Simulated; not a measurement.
# Y2K2S4, PBEsol: a self-consistent calculation at fixed positions

Program: an electronic-structure code (development build), plane waves with its own PAW datasets. The cell is a known structure type with other elements put in, at an estimated volume, with no exact symmetry. It was generated, and needn't be a real material.

## Input

Lengths are in Å, energies in eV and positions fractional. Keys for the starting density, mixing and convergence are left out.

```yaml
crystal:
  lattice:
    - [6.03757188, 3.67091184, 0.11030479]
    - [-1.9426083, 3.54981377, -0.0427839]
    - [0.1038831, -2.3961727, 7.32410757]
  atoms:
    - { symbol: "Y", position: [0.250346, 0.701678, 0.507846] }
    - { symbol: "Y", position: [0.762994, 0.253525, 0.500229] }
    - { symbol: K, position: [0.990546, 0.989822, 0.002621] }
    - { symbol: K, position: [0.484796, 0.508997, 0.005095] }
    - { symbol: S, position: [0.110199, 0.361349, 0.705865] }
    - { symbol: S, position: [0.634988, 0.808868, 0.70429] }
    - { symbol: S, position: [0.349668, 0.087893, 0.287576] }
    - { symbol: S, position: [0.89379, 0.647241, 0.306136] }
kpoints:
  mp_grid: { grid: [3, 5, 3], shift: [0.0, 0.0, 0.5] }
magnetization:
  spin_polarized: false
scf:
  occupations: { method: fermi_dirac, width: 0.0474 }
hamiltonian:
  pseudopotentials: { kind: paw }
  xc: pbesol
basis:
  ecutwfc: 420
```

## Result

- Free energy: -14176.6999 eV per cell, -1772.0875 eV per atom (its zero depends on the PAW datasets)
- Energy extrapolated to zero smearing: -14176.6999 eV per cell
- Valence electrons: 64
- k-points at the start of the run: 23
- Spin: not polarised

Electrons near each atom are the smooth valence density's integral over a sphere (radii in Å: Y 1.40, K 1.40, S 1.32). The spheres may overlap, only waves up to 11 Å⁻¹ are summed, and the values aren't ionic charges.

| Atom | Electrons |
|---|---|
| Y 1 | 8.82 |
| Y 2 | 8.85 |
| K 3 | 7.87 |
| K 4 | 7.85 |
| S 5 | 5.38 |
| S 6 | 5.36 |
| S 7 | 5.34 |
| S 8 | 5.38 |

Long-wave Fourier components of the smooth valence density, as the integral over the cell of the density times exp(-iG·r), in electrons:

| h k l | d, Å | Re | Im |
|---|---|---|---|
| 0 0 1 | 7.317 | -8.99 | 0.13 |
| 1 0 0 | 7.002 | 2.40 | -0.75 |
| 1 0 -1 | 5.416 | -0.21 | -0.36 |
| 1 0 1 | 4.764 | -2.41 | -0.69 |
| 0 1 -1 | 3.918 | 2.48 | 2.35 |
| 0 1 0 | 3.874 | -2.31 | 2.14 |
| 0 0 2 | 3.659 | 12.5 | -1.09 |
| 1 1 -1 | 3.534 | 2.10 | 0.38 |
| 2 0 0 | 3.501 | -0.84 | 2.62 |
| 1 0 -2 | 3.427 | 0.42 | -0.47 |
| 1 1 0 | 3.399 | 10.3 | -0.09 |
| 1 -1 0 | 3.380 | 0.99 | 2.58 |
| 2 0 -1 | 3.328 | 10.5 | 0.80 |
| 1 -1 1 | 3.315 | 10.1 | -0.13 |

This state isn't known to be the ground state.
